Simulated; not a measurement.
# Ba2BiDyO6, r2SCAN: a self-consistent calculation at fixed positions

Program: an electronic-structure code (development build), plane waves with its own PAW datasets. The cell is strained, with displaced atoms. It was generated, and needn't be a real material.

## Input

Lengths are in Å, energies in eV and positions fractional. Keys for the starting density, mixing and convergence are left out.

```yaml
crystal:
  lattice:
    - [0.064168, 4.32343, 4.242027]
    - [4.261449, 0.090464, 4.215732]
    - [4.391882, 4.427568, -0.039969]
  atoms:
    - { symbol: Ba, position: [0.237879, 0.245035, 0.263605] }
    - { symbol: Ba, position: [0.744163, 0.743038, 0.757288] }
    - { symbol: Bi, position: [0.002167, 0.983729, 0.994583] }
    - { symbol: Dy, position: [0.496306, 0.493295, 0.506591] }
    - { symbol: O, position: [0.746894, 0.236935, 0.230298] }
    - { symbol: O, position: [0.239941, 0.743351, 0.255543] }
    - { symbol: O, position: [0.237935, 0.767442, 0.758021] }
    - { symbol: O, position: [0.751222, 0.225459, 0.77113] }
    - { symbol: O, position: [0.23868, 0.25442, 0.748758] }
    - { symbol: O, position: [0.773432, 0.769139, 0.229814] }
kpoints:
  mp_grid: { grid: [4, 4, 4], shift: [0.5, 0.0, 0.5] }
magnetization:
  spin_polarized: false
scf:
  occupations: { method: fermi_dirac }
  lower_state_search: standard
hamiltonian:
  pseudopotentials: { kind: paw }
  xc: r2scan
basis:
  ecutwfc: 500
```

## Result

- Free energy: -38374.3912 eV per cell, -3837.4391 eV per atom (its zero depends on the PAW datasets)
- Energy extrapolated to zero smearing: -38374.2669 eV per cell
- Valence electrons: 91
- k-points at the start of the run: 32
- Spin: not polarised

Electrons near each atom are the smooth valence density's integral over a sphere (radii in Å: Ba 1.40, Bi 1.40, Dy 1.40, O 0.95). The spheres may overlap, only waves up to 11 Å⁻¹ are summed, and the values aren't ionic charges.

| Atom | Electrons |
|---|---|
| Ba 1 | 7.33 |
| Ba 2 | 7.33 |
| Bi 3 | 13.54 |
| Dy 4 | 18.06 |
| O 5 | 5.69 |
| O 6 | 5.69 |
| O 7 | 5.78 |
| O 8 | 5.73 |
| O 9 | 5.71 |
| O 10 | 5.81 |

Long-wave Fourier components of the smooth valence density, as its integral over the cell times exp(-iG·r), in electrons:

| h k l | d, Å | Re | Im |
|---|---|---|---|
| 0 0 1 | 5.059 | -3.10 | 1.07 |
| 1 1 1 | 4.996 | -1.93 | 1.01 |
| 1 0 0 | 4.900 | -2.87 | -0.51 |
| 0 1 0 | 4.859 | -2.97 | 0.41 |
| 1 0 1 | 4.327 | 25.3 | 1.86 |
| 0 1 1 | 4.291 | 25.4 | 1.56 |
| 1 1 0 | 4.248 | 25.3 | 3.76 |
| 1 1 2 | 3.118 | 19.1 | 0.37 |
| 1 0 -1 | 3.043 | 18.4 | 3.19 |
| 0 1 -1 | 3.035 | 18.5 | 1.47 |
| 2 1 1 | 3.027 | 18.2 | 3.20 |
| 1 2 1 | 2.996 | 18.1 | 4.84 |
| 1 -1 0 | 2.980 | 17.9 | -0.60 |
| 1 0 2 | 2.641 | -4.35 | 1.34 |

This state isn't known to be the ground state.
